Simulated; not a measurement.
# S8Ag2Sr2Ti2, PBE: a self-consistent calculation at fixed positions

Program: an electronic-structure code (development build), plane waves with its own PAW datasets. The cell is a known structure type with other elements put in, then strained and with its atoms displaced. It was generated, and needn't be a real material.

## Input

Lengths are in Å, energies in eV and positions fractional. Keys for the starting density, mixing and convergence are left out.

```yaml
crystal:
  lattice:
    - [4.350826, -0.027541, -0.006716]
    - [-0.027541, 4.436162, 0.019646]
    - [-0.023795, 0.069602, 15.557323]
  atoms:
    - { symbol: S, position: [0.997525, 0.006156, 0.241374] }
    - { symbol: S, position: [0.517138, 0.507865, 0.240303] }
    - { symbol: S, position: [0.501349, 0.488866, 0.758602] }
    - { symbol: S, position: [0.994354, 0.004704, 0.758441] }
    - { symbol: Ag, position: [0.996386, 0.497865, 0.579637] }
    - { symbol: Ag, position: [0.502553, 0.005171, 0.416921] }
    - { symbol: Sr, position: [0.004231, 0.494344, 0.889607] }
    - { symbol: Sr, position: [0.493137, 0.996761, 0.109743] }
    - { symbol: Ti, position: [0.000787, 0.504173, 0.276298] }
    - { symbol: Ti, position: [0.501556, 0.996465, 0.72465] }
    - { symbol: S, position: [0.00606, 0.50288, 0.076809] }
    - { symbol: S, position: [0.494224, 0.01409, 0.921294] }
    - { symbol: S, position: [0.993682, 0.501592, 0.406299] }
    - { symbol: S, position: [0.508508, 0.994019, 0.594577] }
kpoints:
  mp_grid: { grid: [4, 4, 2], shift: [0.0, 0.5, 0.0] }
magnetization:
  spin_polarized: false
scf:
  occupations: { method: fermi_dirac }
  lower_state_search: "off"
hamiltonian:
  pseudopotentials: { kind: paw }
  xc: pbe
basis:
  ecutwfc: 420
```

## Result

- Free energy: -34496.3227 eV per cell, -2464.0230 eV per atom (its zero depends on the PAW datasets)
- Energy extrapolated to zero smearing: -34496.1735 eV per cell
- Valence electrons: 130
- k-points at the start of the run: 16
- Spin: not polarised

Electrons near each atom are the smooth valence density's integral over a sphere (radii in Å: S 1.32, Ag 1.40, Sr 1.40, Ti 1.40). The spheres may overlap, only waves up to 11 Å⁻¹ are summed, and the values aren't ionic charges.

| Atom | Electrons |
|---|---|
| S 1 | 5.48 |
| S 2 | 5.52 |
| S 3 | 5.48 |
| S 4 | 5.52 |
| Ag 5 | 17.74 |
| Ag 6 | 17.73 |
| Sr 7 | 8.06 |
| Sr 8 | 8.06 |
| Ti 9 | 11.83 |
| Ti 10 | 11.85 |
| S 11 | 5.21 |
| S 12 | 5.21 |
| S 13 | 5.47 |
| S 14 | 5.45 |

Long-wave Fourier components of the smooth valence density, as its integral over the cell times exp(-iG·r), in electrons:

| h k l | d, Å | Re | Im |
|---|---|---|---|
| 0 0 1 | 15.557 | -19.5 | -0.22 |
| 0 0 2 | 7.778 | -10.2 | 0.50 |
| 0 0 3 | 5.186 | 0.82 | -0.18 |
| 0 1 0 | 4.436 | -0.01 | -0.83 |
| 1 0 0 | 4.351 | 0.03 | 0.95 |
| 0 1 1 | 4.276 | 0.89 | 3.11 |
| 0 1 -1 | 4.256 | -0.53 | -3.03 |
| 1 0 -1 | 4.193 | -0.28 | 1.63 |
| 1 0 1 | 4.187 | -0.20 | -4.44 |
| 0 0 4 | 3.889 | -4.48 | -0.73 |
| 0 1 2 | 3.868 | 0.38 | 6.59 |
| 0 1 -2 | 3.839 | -1.71 | -7.62 |
| 1 0 -2 | 3.802 | 0.51 | 6.61 |
| 1 0 2 | 3.792 | 0.71 | -7.55 |

This state isn't known to be the ground state.
